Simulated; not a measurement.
# Cr2Pb4, a composed functional: a self-consistent calculation at fixed positions

Program: an electronic-structure code (development build), plane waves with its own PAW datasets. The cell matches entry 4031247 of the Crystallography Open Database, at 1.026 times its volume per atom.

## Input

Lengths are in Å, energies in eV and positions fractional. Keys for the starting density, mixing and convergence are left out.

```yaml
crystal:
  lattice:
    - [0.0, 5.729345, 0.0]
    - [7.065856, -2.864673, 0.0]
    - [3.05938, 0.0, -6.53107]
  atoms:
    - { symbol: Cr, position: [0.818, 0.636, 0.631] }
    - { symbol: Cr, position: [0.182, 0.364, 0.369] }
    - { symbol: Pb, position: [0.145, 0.29, 0.895] }
    - { symbol: Pb, position: [0.855, 0.71, 0.105] }
    - { symbol: Pb, position: [0.524, 0.048, 0.743] }
    - { symbol: Pb, position: [0.476, 0.952, 0.257] }
kpoints:
  mp_grid: { grid: [4, 3, 3], shift: [0.5, 0.5, 0.5] }
magnetization:
  spin_polarized: false
scf:
  occupations: { method: methfessel_paxton, width: 0.0429 }
  lower_state_search: "off"
hamiltonian:
  pseudopotentials: { kind: paw }
  xc: { exchange: b88, correlation: pbe }
basis:
  ecutwfc: 420
```

## Result

- Free energy: -54555.4226 eV per cell, -9092.5704 eV per atom (its zero depends on the PAW datasets)
- Energy extrapolated to zero smearing: -54555.4224 eV per cell
- Valence electrons: 84
- k-points at the start of the run: 18
- Spin: not polarised

Electrons near each atom are the smooth valence density's integral over a sphere (radii in Å: Cr 1.40, Pb 1.40). The spheres may overlap, only waves up to 11 Å⁻¹ are summed, and the values aren't ionic charges.

| Atom | Electrons |
|---|---|
| Cr 1 | 12.54 |
| Cr 2 | 12.54 |
| Pb 3 | 11.84 |
| Pb 4 | 11.84 |
| Pb 5 | 11.82 |
| Pb 6 | 11.82 |

Long-wave Fourier components of the smooth valence density, as its integral over the cell times exp(-iG·r), in electrons:

| h k l | d, Å | Re | Im |
|---|---|---|---|
| 0 0 1 | 6.531 | 0.69 | 0.00 |
| 0 1 0 | 6.399 | 0.23 | 0.00 |
| 0 1 1 | 6.023 | 12.6 | 0.00 |
| 1 0 0 | 5.229 | 1.64 | 0.00 |
| 1 -1 0 | 5.229 | 1.64 | 0.00 |
| 1 0 1 | 4.478 | -3.94 | 0.00 |
| 1 -1 -1 | 4.478 | -3.93 | 0.00 |
| 0 1 -1 | 3.830 | 0.39 | 0.00 |
| 1 -1 1 | 3.775 | 11.6 | 0.00 |
| 1 0 -1 | 3.775 | 11.6 | 0.00 |
| 0 1 2 | 3.590 | 14.6 | 0.00 |
| 1 -2 -1 | 3.571 | 2.36 | 0.00 |
| 1 1 1 | 3.571 | 2.36 | 0.00 |
| 0 2 1 | 3.524 | 8.73 | 0.00 |

This state isn't known to be the ground state.
